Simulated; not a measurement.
# RbF3Tb, ωPBEh: a self-consistent calculation at fixed positions

Program: an electronic-structure code (development build), plane waves with its own PAW datasets. The cell is a known structure type with other elements put in, at an estimated volume. It was generated, and needn't be a real material.

## Input

Lengths are in Å, energies in eV and positions fractional. Keys for the starting density, mixing and convergence are left out.

```yaml
crystal:
  lattice:
    - [4.352654, 0.0, 0.0]
    - [0.0, 4.352654, 0.0]
    - [0.0, 0.0, 4.352654]
  atoms:
    - { symbol: Rb, position: [0.0, 0.0, 0.0] }
    - { symbol: F, position: [0.5, 0.5, 0.0] }
    - { symbol: F, position: [0.0, 0.5, 0.5] }
    - { symbol: F, position: [0.5, 0.0, 0.5] }
    - { symbol: Tb, position: [0.5, 0.5, 0.5] }
kpoints:
  mp_grid: { grid: [3, 3, 3], shift: [0, 0, 0] }
magnetization:
  spin_polarized: false
scf:
  occupations: { method: fermi_dirac, width: 0.0128 }
hamiltonian:
  pseudopotentials: { kind: paw }
  xc: wpbeh
basis:
  ecutwfc: 420
```

## Result

The hybrid ran on the mesh above. Its free energy and density were then corrected to a 4×4×4 mesh, by adding the change that a PBE run showed between the two meshes.

- Free energy: -15632.7057 eV per cell, -3126.5411 eV per atom (its zero depends on the PAW datasets)
- Valence electrons: 49
- Spin: not polarised

Electrons near each atom are the smooth valence density's integral over a sphere (radii in Å: Rb 1.40, F 0.96, Tb 1.40). The spheres may overlap, only waves up to 11 Å⁻¹ are summed, and the values aren't ionic charges.

| Atom | Electrons |
|---|---|
| Rb 1 | 7.49 |
| F 2 | 6.80 |
| F 3 | 6.80 |
| F 4 | 6.80 |
| Tb 5 | 17.12 |

Long-wave Fourier components of the smooth valence density, as its integral over the cell times exp(-iG·r), in electrons:

| h k l | d, Å | Re | Im |
|---|---|---|---|
| 0 0 1 | 4.353 | -14.8 | 0.00 |
| 0 1 0 | 4.353 | -14.8 | 0.00 |
| 1 0 0 | 4.353 | -14.8 | 0.00 |
| 0 1 1 | 3.078 | 10.6 | 0.00 |
| 0 1 -1 | 3.078 | 10.5 | 0.00 |
| 1 0 1 | 3.078 | 10.6 | 0.00 |
| 1 0 -1 | 3.078 | 10.5 | 0.00 |
| 1 1 0 | 3.078 | 10.6 | 0.00 |
| 1 -1 0 | 3.078 | 10.5 | 0.00 |
| 1 1 1 | 2.513 | 7.90 | 0.00 |
| 1 1 -1 | 2.513 | 7.92 | 0.00 |
| 1 -1 1 | 2.513 | 7.92 | 0.00 |
| 1 -1 -1 | 2.513 | 7.92 | 0.00 |
| 0 0 2 | 2.176 | 24.2 | 0.00 |

This state isn't known to be the ground state.
